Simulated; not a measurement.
# Ba2YO6Re, PBE: a self-consistent calculation at fixed positions

Program: an electronic-structure code (development build), plane waves with its own PAW datasets. The cell matches entry 1525765 of the Crystallography Open Database, at 1.021 times its volume per atom.

## Input

Lengths are in Å, energies in eV and positions fractional. Keys for the starting density, mixing and convergence are left out.

```yaml
crystal:
  lattice:
    - [0.0, 4.165624, 4.165624]
    - [4.165624, 0.0, 4.165624]
    - [4.165624, 4.165624, 0.0]
  atoms:
    - { symbol: Ba, position: [0.25, 0.25, 0.25] }
    - { symbol: Ba, position: [0.75, 0.75, 0.75] }
    - { symbol: "Y", position: [0.5, 0.5, 0.5] }
    - { symbol: O, position: [0.75, 0.25, 0.25] }
    - { symbol: O, position: [0.25, 0.75, 0.25] }
    - { symbol: O, position: [0.25, 0.75, 0.75] }
    - { symbol: O, position: [0.75, 0.25, 0.75] }
    - { symbol: O, position: [0.25, 0.25, 0.75] }
    - { symbol: O, position: [0.75, 0.75, 0.25] }
    - { symbol: Re, position: [0.0, 0.0, 0.0] }
kpoints:
  mp_grid: { grid: [4, 4, 4], shift: [0.0, 0.0, 0.0] }
magnetization:
  spin_polarized: false
scf:
  occupations: { method: fermi_dirac }
  lower_state_search: "off"
hamiltonian:
  pseudopotentials: { kind: paw }
  xc: pbe
basis:
  ecutwfc: 420
```

## Result

- Free energy: -30030.3641 eV per cell, -3003.0364 eV per atom (its zero depends on the PAW datasets)
- Energy extrapolated to zero smearing: -30030.2698 eV per cell
- Valence electrons: 82
- k-points at the start of the run: 8
- Spin: not polarised

Electrons near each atom are the smooth valence density's integral over a sphere (radii in Å: Ba 1.40, Y 1.40, O 0.95, Re 1.40). The spheres may overlap, only waves up to 11 Å⁻¹ are summed, and the values aren't ionic charges.

| Atom | Electrons |
|---|---|
| Ba 1 | 7.38 |
| Ba 2 | 7.38 |
| Y 3 | 9.78 |
| O 4 | 5.69 |
| O 5 | 5.69 |
| O 6 | 5.69 |
| O 7 | 5.69 |
| O 8 | 5.69 |
| O 9 | 5.69 |
| Re 10 | 13.65 |

Long-wave Fourier components of the smooth valence density, as its integral over the cell times exp(-iG·r), in electrons:

| h k l | d, Å | Re | Im |
|---|---|---|---|
| 0 0 1 | 4.810 | 3.44 | 0.00 |
| 0 1 0 | 4.810 | 3.44 | 0.00 |
| 1 0 0 | 4.810 | 3.44 | 0.00 |
| 1 1 1 | 4.810 | 3.44 | 0.00 |
| 0 1 1 | 4.166 | 17.3 | 0.00 |
| 1 0 1 | 4.166 | 17.3 | 0.00 |
| 1 1 0 | 4.166 | 17.3 | 0.00 |
| 0 1 -1 | 2.946 | 10.8 | 0.00 |
| 1 0 -1 | 2.946 | 10.8 | 0.00 |
| 1 1 2 | 2.946 | 10.8 | 0.00 |
| 1 -1 0 | 2.946 | 10.8 | 0.00 |
| 1 2 1 | 2.946 | 10.8 | 0.00 |
| 2 1 1 | 2.946 | 10.8 | 0.00 |
| 0 1 2 | 2.512 | 2.25 | 0.00 |

This state isn't known to be the ground state.
